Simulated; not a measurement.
# Cs2Co2Sr6, r2SCAN with spin-orbit coupling: a self-consistent calculation at fixed positions

Program: an electronic-structure code (development build), plane waves with its own PAW datasets. The cell is a known structure type with other elements put in, at an estimated volume. It was generated, and needn't be a real material.

## Input

Lengths are in Å, energies in eV and positions fractional. Keys for the starting density, mixing and convergence are left out.

```yaml
crystal:
  lattice:
    - [7.548491, 0.0, 0.0]
    - [-3.774245, 6.537186, 0.0]
    - [0.0, 0.0, 6.321765]
  atoms:
    - { symbol: Cs, position: [0.3333, 0.6667, 0.75] }
    - { symbol: Cs, position: [0.6666, 0.3333, 0.25] }
    - { symbol: Co, position: [0.0, 0.0, 0.0] }
    - { symbol: Co, position: [0.0, 0.0, 0.5] }
    - { symbol: Sr, position: [0.1545, 0.8455, 0.25] }
    - { symbol: Sr, position: [0.309, 0.1545, 0.75] }
    - { symbol: Sr, position: [0.1545, 0.309, 0.25] }
    - { symbol: Sr, position: [0.8455, 0.1545, 0.75] }
    - { symbol: Sr, position: [0.691, 0.8455, 0.25] }
    - { symbol: Sr, position: [0.8455, 0.691, 0.75] }
kpoints:
  mp_grid: { grid: [3, 3, 3], shift: [0.0, 0.0, 0.5] }
magnetization:
  noncollinear: true
  spin_orbit: true
scf:
  occupations: { method: gaussian, width: 0.0537 }
hamiltonian:
  pseudopotentials: { kind: paw_fr }
  xc: r2scan
basis:
  ecutwfc: 500
```

## Result

- Free energy: -42902.1467 eV per cell, -4290.2147 eV per atom (its zero depends on the PAW datasets)
- Energy extrapolated to zero smearing: -42902.1418 eV per cell
- Valence electrons: 112
- k-points at the start of the run: 8
- Spin: spinor wavefunctions, with every site's spin moment under 0.01 μB

Electrons near each atom are the smooth valence density's integral over a sphere (radii in Å: Cs 1.40, Co 1.39, Sr 1.40). The spheres may overlap, only waves up to 11 Å⁻¹ are summed, and the values aren't ionic charges.

| Atom | Electrons |
|---|---|
| Cs 1 | 6.72 |
| Cs 2 | 6.72 |
| Co 3 | 17.04 |
| Co 4 | 17.04 |
| Sr 5 | 8.32 |
| Sr 6 | 8.32 |
| Sr 7 | 8.32 |
| Sr 8 | 8.32 |
| Sr 9 | 8.32 |
| Sr 10 | 8.32 |

Long-wave Fourier components of the smooth valence density, as its integral over the cell times exp(-iG·r), in electrons:

| h k l | d, Å | Re | Im |
|---|---|---|---|
| 0 1 0 | 6.537 | 37.8 | 0.00 |
| 1 0 0 | 6.537 | 37.8 | 0.00 |
| 1 -1 0 | 6.537 | 37.8 | 0.00 |
| 0 1 1 | 4.544 | 0.59 | 0.00 |
| 0 1 -1 | 4.544 | -0.59 | 0.00 |
| 1 0 1 | 4.544 | -0.60 | 0.00 |
| 1 0 -1 | 4.544 | 0.60 | 0.00 |
| 1 -1 1 | 4.544 | 0.60 | 0.00 |
| 1 -1 -1 | 4.544 | -0.60 | 0.00 |
| 1 1 0 | 3.774 | 25.7 | 0.00 |
| 1 -2 0 | 3.774 | 25.7 | 0.00 |
| 2 -1 0 | 3.774 | 25.7 | 0.01 |
| 0 2 0 | 3.269 | 8.26 | 0.00 |
| 2 0 0 | 3.269 | 8.26 | 0.00 |

A later search on this cell and these settings reached a lower state, so the state above isn't the ground state.
